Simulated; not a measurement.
# Cu3Zn2Sn2S8, PBE: a self-consistent calculation at fixed positions

Program: an electronic-structure code (development build), plane waves with its own PAW datasets. The cell is a crystal's, with a point defect. It was generated, and needn't be a real material.

## Input

Lengths are in Å, energies in eV and positions fractional. Keys for the starting density, mixing and convergence are left out.

```yaml
crystal:
  lattice:
    - [-3.02479, 2.854721, 5.538173]
    - [5.339312, -0.152409, -0.279413]
    - [2.719973, 7.840455, -5.328364]
  atoms:
    - { symbol: Cu, position: [0.480175, 0.970934, 0.495414] }
    - { symbol: Cu, position: [0.099898, 0.245547, 0.617849] }
    - { symbol: Cu, position: [0.636481, 0.26525, 0.108293] }
    - { symbol: Zn, position: [0.365515, 0.755677, 0.853376] }
    - { symbol: Zn, position: [0.877726, 0.711914, 0.359168] }
    - { symbol: Sn, position: [0.201672, 0.462833, 0.263674] }
    - { symbol: Sn, position: [0.770336, 0.521484, 0.752776] }
    - { symbol: S, position: [0.317322, 0.891891, 0.071263] }
    - { symbol: S, position: [0.810715, 0.876981, 0.555688] }
    - { symbol: S, position: [0.427744, 0.115536, 0.691524] }
    - { symbol: S, position: [0.939894, 0.136871, 0.168568] }
    - { symbol: S, position: [0.055885, 0.379412, 0.796164] }
    - { symbol: S, position: [0.559987, 0.373411, 0.316528] }
    - { symbol: S, position: [0.159167, 0.602477, 0.426641] }
    - { symbol: S, position: [0.679782, 0.621786, 0.942538] }
kpoints:
  mp_grid: { grid: [3, 4, 2], shift: [0.0, 0.5, 0.5] }
magnetization:
  spin_polarized: false
scf:
  occupations: { method: fermi_dirac }
  lower_state_search: "off"
hamiltonian:
  pseudopotentials: { kind: paw }
  xc: pbe
basis:
  ecutwfc: 420
```

## Result

- Free energy: -45780.4721 eV per cell, -3052.0315 eV per atom (its zero depends on the PAW datasets)
- Energy extrapolated to zero smearing: -45780.3751 eV per cell
- Valence electrons: 157
- k-points at the start of the run: 12
- Spin: not polarised

Electrons near each atom are the smooth valence density's integral over a sphere (radii in Å: Cu 1.40, Zn 1.40, Sn 1.40, S 1.32). The spheres may overlap, only waves up to 11 Å⁻¹ are summed, and the values aren't ionic charges.

| Atom | Electrons |
|---|---|
| Cu 1 | 18.61 |
| Cu 2 | 18.95 |
| Cu 3 | 18.89 |
| Zn 4 | 11.67 |
| Zn 5 | 11.65 |
| Sn 6 | 12.91 |
| Sn 7 | 12.55 |
| S 8 | 5.38 |
| S 9 | 5.59 |
| S 10 | 5.59 |
| S 11 | 5.63 |
| S 12 | 5.51 |
| S 13 | 5.50 |
| S 14 | 5.87 |
| S 15 | 5.49 |

Long-wave Fourier components of the smooth valence density, as its integral over the cell times exp(-iG·r), in electrons:

| h k l | d, Å | Re | Im |
|---|---|---|---|
| 0 0 1 | 9.414 | -18.7 | 0.19 |
| 1 0 0 | 6.007 | -8.55 | 0.80 |
| 1 0 -1 | 5.322 | -16.7 | 7.54 |
| 1 -1 -1 | 4.960 | -0.22 | -17.7 |
| 1 -1 0 | 4.857 | -22.0 | -0.44 |
| 1 0 1 | 4.840 | -6.55 | 15.2 |
| 0 0 2 | 4.707 | -4.25 | -11.4 |
| 0 1 0 | 4.569 | -7.61 | -12.5 |
| 0 1 1 | 4.479 | -17.9 | -0.51 |
| 1 -1 -2 | 4.034 | -17.0 | 2.17 |
| 1 0 -2 | 3.908 | -24.1 | 4.57 |
| 1 -1 1 | 3.871 | -14.7 | -6.19 |
| 0 1 -1 | 3.820 | -11.1 | -6.25 |
| 0 1 2 | 3.668 | -14.6 | -8.44 |

This state isn't known to be the ground state.
